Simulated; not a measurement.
# SiCaO4Li2, PBE: a self-consistent calculation at fixed positions

Program: an electronic-structure code (development build), plane waves with its own PAW datasets. The cell is strained, with displaced atoms. It was generated, and needn't be a real material.

## Input

Lengths are in Å, energies in eV and positions fractional. Keys for the starting density, mixing and convergence are left out.

```yaml
crystal:
  lattice:
    - [-2.472159, 2.350788, 3.407825]
    - [2.313688, -2.273166, 3.224111]
    - [2.680299, 2.481306, -3.347424]
  atoms:
    - { symbol: Si, position: [0.001025, 0.98981, 0.9942] }
    - { symbol: Ca, position: [0.499432, 0.502628, 0.0027] }
    - { symbol: O, position: [0.339986, 0.330476, 0.379655] }
    - { symbol: O, position: [0.661824, 0.03963, 0.992777] }
    - { symbol: O, position: [0.956277, 0.948907, 0.624188] }
    - { symbol: O, position: [0.04615, 0.666856, 0.006191] }
    - { symbol: Li, position: [0.751268, 0.258177, 0.509913] }
    - { symbol: Li, position: [0.241289, 0.747355, 0.496764] }
kpoints:
  mp_grid: { grid: [5, 5, 5], shift: [0.5, 0.0, 0.0] }
magnetization:
  spin_polarized: false
scf:
  occupations: { method: fermi_dirac }
  lower_state_search: "off"
hamiltonian:
  pseudopotentials: { kind: paw }
  xc: pbe
basis:
  ecutwfc: 420
```

## Result

- Free energy: -5142.6900 eV per cell, -642.8363 eV per atom (its zero depends on the PAW datasets)
- Energy extrapolated to zero smearing: -5142.6900 eV per cell
- Valence electrons: 44
- k-points at the start of the run: 63
- Spin: not polarised

Electrons near each atom are the smooth valence density's integral over a sphere (radii in Å: Si 1.40, Ca 1.40, O 0.95, Li 1.40). The spheres may overlap, only waves up to 11 Å⁻¹ are summed, and the values aren't ionic charges.

| Atom | Electrons |
|---|---|
| Si 1 | 7.52 |
| Ca 2 | 8.58 |
| O 3 | 5.83 |
| O 4 | 5.85 |
| O 5 | 5.85 |
| O 6 | 5.96 |
| Li 7 | 4.09 |
| Li 8 | 4.11 |

Long-wave Fourier components of the smooth valence density, as the integral over the cell of the density times exp(-iG·r), in electrons:

| h k l | d, Å | Re | Im |
|---|---|---|---|
| 1 0 -1 | 4.078 | -0.05 | -0.20 |
| 1 0 0 | 3.948 | -0.54 | -0.09 |
| 0 1 0 | 3.886 | -0.40 | 0.54 |
| 0 1 -1 | 3.847 | -0.35 | -0.12 |
| 0 0 1 | 3.619 | 6.63 | 0.14 |
| 1 -1 0 | 3.322 | 6.03 | -0.63 |
| 1 1 -1 | 3.312 | -1.44 | -0.12 |
| 1 -1 -1 | 2.488 | -2.53 | 0.58 |
| 1 1 -2 | 2.463 | 7.73 | 13.3 |
| 1 1 0 | 2.424 | 7.76 | 13.1 |
| 2 0 -1 | 2.409 | 7.72 | -12.5 |
| 1 -1 1 | 2.409 | -2.94 | 0.40 |
| 0 2 -1 | 2.287 | 8.04 | -12.4 |
| 1 0 -2 | 2.188 | -6.10 | 7.20 |

This state isn't known to be the ground state.
